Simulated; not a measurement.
# Ta6B8, a composed functional: a self-consistent calculation at fixed positions

Program: an electronic-structure code (development build), plane waves with its own PAW datasets. The cell is a slab in vacuum. It was generated, and needn't be a real material.

## Input

Lengths are in Å, energies in eV and positions fractional. Keys for the starting density, mixing and convergence are left out.

```yaml
crystal:
  lattice:
    - [8.11934, 0.0, 0.0]
    - [-0.401403, 2.929395, 0.0]
    - [0.0, 0.0, 18.71813]
  atoms:
    - { symbol: Ta, position: [0.439219, 0.257414, 0.126378] }
    - { symbol: Ta, position: [0.559012, 0.368012, 0.300859] }
    - { symbol: Ta, position: [0.654476, 0.810081, 0.015009] }
    - { symbol: Ta, position: [0.765369, 0.927203, 0.187529] }
    - { symbol: Ta, position: [0.103305, 0.565233, 0.155928] }
    - { symbol: Ta, position: [0.226325, 0.70746, 0.329907] }
    - { symbol: B, position: [0.938322, 0.987637, 0.077776] }
    - { symbol: B, position: [0.056294, 0.091294, 0.252638] }
    - { symbol: B, position: [0.151774, 0.09014, 0.062026] }
    - { symbol: B, position: [0.271791, 0.207827, 0.233517] }
    - { symbol: B, position: [0.81587, 0.428439, 0.090072] }
    - { symbol: B, position: [0.939085, 0.502922, 0.266207] }
    - { symbol: B, position: [0.280684, 0.637206, 0.048706] }
    - { symbol: B, position: [0.399223, 0.73487, 0.222066] }
kpoints:
  mp_grid: { grid: [3, 6, 1], shift: [0.5, 0.5, 0.0] }
magnetization:
  spin_polarized: false
scf:
  occupations: { method: cold, width: 0.0363 }
  lower_state_search: "off"
hamiltonian:
  pseudopotentials: { kind: paw }
  xc: { exchange: r2scan, correlation: pbesol }
basis:
  ecutwfc: 500
```

## Result

- Free energy: -60991.6988 eV per cell, -4356.5499 eV per atom (its zero depends on the PAW datasets)
- Energy extrapolated to zero smearing: -60991.6977 eV per cell
- Valence electrons: 102
- k-points at the start of the run: 9
- Spin: not polarised

Electrons near each atom are the smooth valence density's integral over a sphere (radii in Å: Ta 1.40, B 1.15). The spheres may overlap, only waves up to 11 Å⁻¹ are summed, and the values aren't ionic charges.

| Atom | Electrons |
|---|---|
| Ta 1 | 11.29 |
| Ta 2 | 11.00 |
| Ta 3 | 10.99 |
| Ta 4 | 11.20 |
| Ta 5 | 11.53 |
| Ta 6 | 11.14 |
| B 7 | 3.22 |
| B 8 | 3.43 |
| B 9 | 3.18 |
| B 10 | 3.44 |
| B 11 | 3.19 |
| B 12 | 2.99 |
| B 13 | 2.85 |
| B 14 | 3.25 |

Long-wave Fourier components of the smooth valence density, as the integral over the cell of the density times exp(-iG·r), in electrons:

| h k l | d, Å | Re | Im |
|---|---|---|---|
| 0 0 1 | 18.718 | 34.5 | -72.6 |
| 0 0 2 | 9.359 | -21.4 | -25.9 |
| 1 0 0 | 8.044 | -8.96 | -3.08 |
| 1 0 1 | 7.391 | -9.58 | 12.5 |
| 1 0 -1 | 7.391 | 4.83 | 5.13 |
| 0 0 3 | 6.239 | 2.89 | -1.42 |
| 1 0 2 | 6.101 | 2.26 | 3.65 |
| 1 0 -2 | 6.101 | -7.40 | 12.4 |
| 1 0 3 | 4.930 | -14.8 | -0.28 |
| 1 0 -3 | 4.930 | -7.26 | -0.43 |
| 0 0 4 | 4.679 | -2.15 | -11.7 |
| 1 0 4 | 4.045 | -9.98 | 22.2 |
| 1 0 -4 | 4.045 | 3.05 | 4.64 |
| 2 0 0 | 4.022 | -5.55 | -12.6 |

This state isn't known to be the ground state.
